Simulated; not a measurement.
# Br6B3Ce3, PBE: a self-consistent calculation at fixed positions

Program: an electronic-structure code (development build), plane waves with its own PAW datasets. The cell is a known structure type with other elements put in, then strained and with its atoms displaced. It was generated, and needn't be a real material.

## Input

Lengths are in Å, energies in eV and positions fractional. Keys for the starting density, mixing and convergence are left out.

```yaml
crystal:
  lattice:
    - [6.393522, -0.079983, -0.019728]
    - [-3.266028, 5.483326, 0.063426]
    - [-0.028339, 0.088843, 9.011658]
  atoms:
    - { symbol: Br, position: [0.17082, 0.303894, 0.005459] }
    - { symbol: Br, position: [0.806577, 0.119491, 0.331662] }
    - { symbol: Br, position: [0.715742, 0.870736, 0.6494] }
    - { symbol: Br, position: [0.860574, 0.711631, 0.003324] }
    - { symbol: Br, position: [0.149993, 0.831415, 0.335402] }
    - { symbol: Br, position: [0.293952, 0.141898, 0.659697] }
    - { symbol: B, position: [0.486411, 0.007007, 0.497674] }
    - { symbol: B, position: [0.490294, 0.496361, 0.834958] }
    - { symbol: B, position: [0.990957, 0.51043, 0.162793] }
    - { symbol: Ce, position: [0.510811, 0.0227, 0.012775] }
    - { symbol: Ce, position: [0.480585, 0.490281, 0.317065] }
    - { symbol: Ce, position: [0.995093, 0.514722, 0.675776] }
kpoints:
  mp_grid: { grid: [4, 4, 2], shift: [0.0, 0.0, 0.0] }
magnetization:
  spin_polarized: false
scf:
  occupations: { method: fermi_dirac }
  lower_state_search: "off"
hamiltonian:
  pseudopotentials: { kind: paw }
  xc: pbe
basis:
  ecutwfc: 420
```

## Result

- Free energy: -36887.9183 eV per cell, -3073.9932 eV per atom (its zero depends on the PAW datasets)
- Energy extrapolated to zero smearing: -36887.2906 eV per cell
- Valence electrons: 87
- k-points at the start of the run: 20
- Spin: not polarised

Electrons near each atom are the smooth valence density's integral over a sphere (radii in Å: Br 1.40, B 1.15, Ce 1.40). The spheres may overlap, only waves up to 11 Å⁻¹ are summed, and the values aren't ionic charges.

| Atom | Electrons |
|---|---|
| Br 1 | 6.08 |
| Br 2 | 6.09 |
| Br 3 | 6.05 |
| Br 4 | 6.08 |
| Br 5 | 6.10 |
| Br 6 | 6.07 |
| B 7 | 2.34 |
| B 8 | 2.24 |
| B 9 | 2.29 |
| Ce 10 | 9.24 |
| Ce 11 | 9.24 |
| Ce 12 | 9.23 |

Long-wave Fourier components of the smooth valence density, as its integral over the cell times exp(-iG·r), in electrons:

| h k l | d, Å | Re | Im |
|---|---|---|---|
| 0 0 1 | 9.010 | 0.73 | -1.92 |
| 1 -1 0 | 5.573 | -2.25 | -1.90 |
| 1 0 0 | 5.452 | -2.50 | -0.17 |
| 0 1 0 | 5.441 | -0.39 | -0.08 |
| 1 -1 -1 | 4.772 | -1.52 | 1.01 |
| 1 -1 1 | 4.708 | 0.92 | -2.31 |
| 0 1 1 | 4.699 | 0.33 | -1.85 |
| 1 0 1 | 4.675 | -1.49 | 4.60 |
| 1 0 -1 | 4.655 | -1.18 | -4.80 |
| 0 1 -1 | 4.618 | 0.37 | -1.29 |
| 0 0 2 | 4.505 | -0.72 | -2.84 |
| 1 -1 -2 | 3.530 | -2.52 | -6.62 |
| 0 1 2 | 3.504 | 9.99 | -1.76 |
| 1 0 2 | 3.481 | -3.17 | -6.25 |

This state isn't known to be the ground state.
